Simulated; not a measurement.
# In2P2, PBE: a self-consistent calculation at fixed positions

Program: an electronic-structure code (development build), plane waves with its own PAW datasets. The cell is strained, with displaced atoms. It was generated, and needn't be a real material.

## Input

Lengths are in Å, energies in eV and positions fractional. Keys for the starting density, mixing and convergence are left out.

```yaml
crystal:
  lattice:
    - [-2.931549, 5.968116, 2.847493]
    - [2.952089, -0.04216, 2.952354]
    - [2.965427, 3.028747, -0.055499]
  atoms:
    - { symbol: In, position: [0.000111, 0.034127, 0.961054] }
    - { symbol: In, position: [0.439481, 0.531049, 0.010122] }
    - { symbol: P, position: [0.119637, 0.335377, 0.259577] }
    - { symbol: P, position: [0.607864, 0.880956, 0.268905] }
kpoints:
  mp_grid: { grid: [3, 5, 5], shift: [0.0, 0.0, 0.5] }
magnetization:
  spin_polarized: false
scf:
  occupations: { method: fermi_dirac, width: 0.0331 }
  lower_state_search: "off"
hamiltonian:
  pseudopotentials: { kind: paw }
  xc: pbe
basis:
  ecutwfc: 420
```

## Result

- Free energy: -12706.7497 eV per cell, -3176.6874 eV per atom (its zero depends on the PAW datasets)
- Energy extrapolated to zero smearing: -12706.7497 eV per cell
- Valence electrons: 36
- k-points at the start of the run: 38
- Spin: not polarised

Electrons near each atom are the smooth valence density's integral over a sphere (radii in Å: In 1.40, P 1.39). The spheres may overlap, only waves up to 11 Å⁻¹ are summed, and the values aren't ionic charges.

| Atom | Electrons |
|---|---|
| In 1 | 11.52 |
| In 2 | 11.68 |
| P 3 | 4.84 |
| P 4 | 4.38 |

Long-wave Fourier components of the smooth valence density, as its integral over the cell times exp(-iG·r), in electrons:

| h k l | d, Å | Re | Im |
|---|---|---|---|
| 1 0 0 | 6.771 | 0.52 | -4.39 |
| 1 0 1 | 3.668 | 0.11 | -0.61 |
| 0 1 0 | 3.599 | 0.48 | -0.64 |
| 0 1 1 | 3.564 | -0.35 | 1.89 |
| 0 0 1 | 3.486 | 16.2 | -3.36 |
| 1 -1 0 | 3.465 | 15.5 | 11.0 |
| 1 1 1 | 3.401 | 16.2 | 5.85 |
| 2 0 0 | 3.385 | 14.9 | 1.13 |
| 2 0 1 | 3.015 | 9.52 | 6.49 |
| 1 -1 -1 | 2.954 | 10.0 | 4.04 |
| 1 1 0 | 2.952 | 11.2 | -0.82 |
| 2 -1 0 | 2.742 | 3.33 | -4.61 |
| 1 0 -1 | 2.733 | 0.71 | -4.74 |
| 2 1 1 | 2.694 | 0.73 | -2.89 |

This state isn't known to be the ground state.
